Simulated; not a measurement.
# Cu2SbSe4Ag, PBE: a self-consistent calculation at fixed positions

Program: an electronic-structure code (development build), plane waves with its own PAW datasets. The cell is a crystal's, with a point defect. It was generated, and needn't be a real material.

## Input

Lengths are in Å, energies in eV and positions fractional. Keys for the starting density, mixing and convergence are left out.

```yaml
crystal:
  lattice:
    - [0.02161, 5.786292, 0.037745]
    - [5.574545, 0.02161, -0.009978]
    - [2.808019, 2.866345, -5.965055]
  atoms:
    - { symbol: Cu, position: [0.487665, 0.494642, 0.998532], spin: 1, spin_axis: [0.90077, -0.40665, -0.15248] }
    - { symbol: Sb, position: [0.991723, 0.987086, 0.011732] }
    - { symbol: Se, position: [0.600802, 0.616627, 0.270433] }
    - { symbol: Se, position: [0.387548, 0.881815, 0.746039] }
    - { symbol: Se, position: [0.124639, 0.142202, 0.275789] }
    - { symbol: Se, position: [0.888658, 0.389269, 0.741992] }
    - { symbol: Ag, position: [0.74613, 0.251656, 0.505168] }
    - { symbol: Cu, position: [0.261792, 0.741986, 0.510763], spin: 1, spin_axis: [-0.37592, 0.86366, -0.33582] }
kpoints:
  mp_grid: { grid: [4, 4, 3], shift: [0.0, 0.0, 0.0] }
magnetization:
  noncollinear: true
  spin_orbit: false
scf:
  occupations: { method: gaussian, width: 0.0236 }
hamiltonian:
  pseudopotentials: { kind: paw }
  xc: pbe
basis:
  ecutwfc: 420
```

## Result

- Free energy: -49202.2799 eV per cell, -6150.2850 eV per atom (its zero depends on the PAW datasets)
- Energy extrapolated to zero smearing: -49202.2799 eV per cell
- Valence electrons: 136
- k-points at the start of the run: 26
- Spin: spinor wavefunctions, with every site's spin moment under 0.01 μB

Electrons near each atom are the smooth valence density's integral over a sphere (radii in Å: Cu 1.40, Sb 1.40, Se 1.40, Ag 1.40). The spheres may overlap, only waves up to 11 Å⁻¹ are summed, and the values aren't ionic charges.

| Atom | Electrons |
|---|---|
| Cu 1 | 18.42 |
| Sb 2 | 13.06 |
| Se 3 | 15.11 |
| Se 4 | 15.13 |
| Se 5 | 15.09 |
| Se 6 | 15.08 |
| Ag 7 | 18.33 |
| Cu 8 | 18.53 |

Long-wave Fourier components of the smooth valence density, as its integral over the cell times exp(-iG·r), in electrons:

| h k l | d, Å | Re | Im |
|---|---|---|---|
| 0 0 1 | 5.979 | -9.45 | 1.25 |
| 1 0 0 | 5.234 | -8.05 | -3.15 |
| 1 0 1 | 5.182 | -4.65 | 0.66 |
| 0 1 1 | 5.059 | -6.52 | 0.42 |
| 0 1 0 | 5.045 | -8.26 | 0.21 |
| 1 1 1 | 4.030 | -4.06 | 3.92 |
| 1 -1 0 | 3.999 | -4.32 | 4.95 |
| 1 1 0 | 3.352 | 51.1 | -43.1 |
| 1 -1 -1 | 3.342 | 49.0 | 46.6 |
| 1 1 2 | 3.332 | 60.2 | 43.9 |
| 1 -1 1 | 3.307 | 52.4 | -49.1 |
| 1 0 -1 | 3.302 | -4.15 | 0.91 |
| 1 0 2 | 3.263 | -5.95 | -2.76 |
| 0 1 2 | 3.248 | -3.26 | 1.53 |

This state isn't known to be the ground state.
